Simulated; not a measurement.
# O6TiLaBa2, a composed functional +U: a self-consistent calculation at fixed positions

Program: an electronic-structure code (development build), plane waves with its own PAW datasets. The cell is a known structure type with other elements put in, then strained and with its atoms displaced. It was generated, and needn't be a real material.

## Input

Lengths are in Å, energies in eV and positions fractional. Keys for the starting density, mixing and convergence are left out.

```yaml
crystal:
  lattice:
    - [3.170508, 2.991831, 4.111396]
    - [3.168648, -3.045387, 4.15063]
    - [3.076248, 3.047263, -4.045382]
  atoms:
    - { symbol: O, position: [0.273896, 0.605779, 0.333383] }
    - { symbol: O, position: [0.738022, 0.414678, 0.701803] }
    - { symbol: Ti, position: [0.464071, 0.494281, 0.013117] }
    - { symbol: La, position: [0.003284, 0.522133, 0.516105] }
    - { symbol: Ba, position: [0.736728, 0.010299, 0.249505] }
    - { symbol: Ba, position: [0.202665, 0.025119, 0.754348] }
    - { symbol: O, position: [0.302535, 0.968746, 0.180669] }
    - { symbol: O, position: [0.243544, 0.534073, 0.789913] }
    - { symbol: O, position: [0.710298, 0.040661, 0.801815] }
    - { symbol: O, position: [0.789519, 0.478403, 0.180865] }
kpoints:
  mp_grid: { grid: [4, 4, 4], shift: [0.5, 0.0, 0.0] }
magnetization:
  spin_polarized: false
scf:
  occupations: { method: fermi_dirac }
  lower_state_search: "off"
hamiltonian:
  pseudopotentials: { kind: paw }
  xc: { exchange: b88, correlation: pbe }
  hubbard:
    projectors: all-electron-ortho-atomic
    sites: [{ species: Ti, l: d, u_eff: 6.97 }]
basis:
  ecutwfc: 420
```

## Result

- Free energy: -24144.6501 eV per cell, -2414.4650 eV per atom (its zero depends on the PAW datasets)
- Energy extrapolated to zero smearing: -24144.5428 eV per cell
- Valence electrons: 79
- k-points at the start of the run: 32
- Spin: not polarised

Electrons near each atom are the smooth valence density's integral over a sphere (radii in Å: O 0.95, Ti 1.40, La 1.40, Ba 1.40). The spheres may overlap, only waves up to 11 Å⁻¹ are summed, and the values aren't ionic charges.

| Atom | Electrons |
|---|---|
| O 1 | 5.83 |
| O 2 | 5.61 |
| Ti 3 | 11.71 |
| La 4 | 8.52 |
| Ba 5 | 7.39 |
| Ba 6 | 7.46 |
| O 7 | 5.59 |
| O 8 | 5.72 |
| O 9 | 5.71 |
| O 10 | 5.60 |

Eigenvalues of the Hubbard occupation matrices (for one spin):

- Ti 3 3d: 0.11 0.15 0.16 0.29 0.32

Long-wave Fourier components of the smooth valence density, as its integral over the cell times exp(-iG·r), in electrons:

| h k l | d, Å | Re | Im |
|---|---|---|---|
| 1 1 0 | 5.026 | 9.54 | 2.82 |
| 0 0 1 | 4.890 | 5.73 | 1.06 |
| 0 1 -1 | 4.883 | -4.63 | -1.35 |
| 1 0 0 | 4.821 | -3.40 | -1.95 |
| 1 0 1 | 4.342 | -13.4 | 2.65 |
| 0 1 0 | 4.338 | -12.9 | -0.02 |
| 1 1 -1 | 4.077 | 12.7 | -2.07 |
| 1 1 1 | 3.122 | 5.06 | 0.39 |
| 1 -1 1 | 3.018 | 8.71 | 1.38 |
| 1 2 -1 | 3.015 | -11.9 | -0.93 |
| 2 1 0 | 2.987 | -10.4 | -6.53 |
| 0 1 -2 | 2.957 | -8.83 | -0.34 |
| 1 0 -1 | 2.928 | -9.19 | -2.21 |
| 1 2 0 | 2.650 | -11.2 | -1.37 |

This state isn't known to be the ground state.
